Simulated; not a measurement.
# Br2La2, PBE: a self-consistent calculation at fixed positions

Program: an electronic-structure code (development build), plane waves with its own PAW datasets. The cell is disordered. It was generated, and needn't be a real material.

## Input

Lengths are in Å, energies in eV and positions fractional. Keys for the starting density, mixing and convergence are left out.

```yaml
crystal:
  lattice:
    - [5.424488, -0.036457, -0.2459]
    - [0.506555, 5.644052, 0.251913]
    - [0.812693, 0.388242, 4.120598]
  atoms:
    - { symbol: Br, position: [0.629399, 0.495051, 0.799801] }
    - { symbol: Br, position: [0.268875, 0.222984, 0.823699] }
    - { symbol: La, position: [0.249831, 0.684514, 0.339784] }
    - { symbol: La, position: [0.784782, 0.975096, 0.879636] }
kpoints:
  mp_grid: { grid: [4, 3, 4], shift: [0.0, 0.5, 0.5] }
magnetization:
  spin_polarized: false
scf:
  occupations: { method: fermi_dirac }
  lower_state_search: "off"
hamiltonian:
  pseudopotentials: { kind: paw }
  xc: pbe
basis:
  ecutwfc: 420
```

## Result

- Free energy: -18068.9137 eV per cell, -4517.2284 eV per atom (its zero depends on the PAW datasets)
- Energy extrapolated to zero smearing: -18068.8164 eV per cell
- Valence electrons: 36
- k-points at the start of the run: 24
- Spin: not polarised

Electrons near each atom are the smooth valence density's integral over a sphere (radii in Å: Br 1.40, La 1.40). The spheres may overlap, only waves up to 11 Å⁻¹ are summed, and the values aren't ionic charges.

| Atom | Electrons |
|---|---|
| Br 1 | 6.25 |
| Br 2 | 6.21 |
| La 3 | 8.25 |
| La 4 | 8.29 |

Long-wave Fourier components of the smooth valence density, as its integral over the cell times exp(-iG·r), in electrons:

| h k l | d, Å | Re | Im |
|---|---|---|---|
| 0 1 0 | 5.596 | 0.22 | 3.04 |
| 1 0 0 | 5.361 | -2.54 | -1.54 |
| 0 0 1 | 4.129 | 4.48 | 7.17 |
| 1 1 0 | 3.992 | 4.58 | 5.15 |
| 1 -1 0 | 3.761 | 3.46 | 3.27 |
| 0 1 1 | 3.575 | 10.7 | -1.41 |
| 1 0 1 | 3.513 | -6.98 | 3.50 |
| 1 1 1 | 3.216 | -1.95 | -2.43 |
| 0 1 -1 | 3.118 | -2.42 | -4.80 |
| 1 0 -1 | 3.074 | 5.49 | 6.00 |
| 0 2 0 | 2.798 | 1.05 | -2.22 |
| 1 -1 1 | 2.782 | 5.49 | 7.87 |
| 1 -1 -1 | 2.780 | 2.68 | -6.45 |
| 2 0 0 | 2.681 | -8.43 | -0.46 |

This state isn't known to be the ground state.
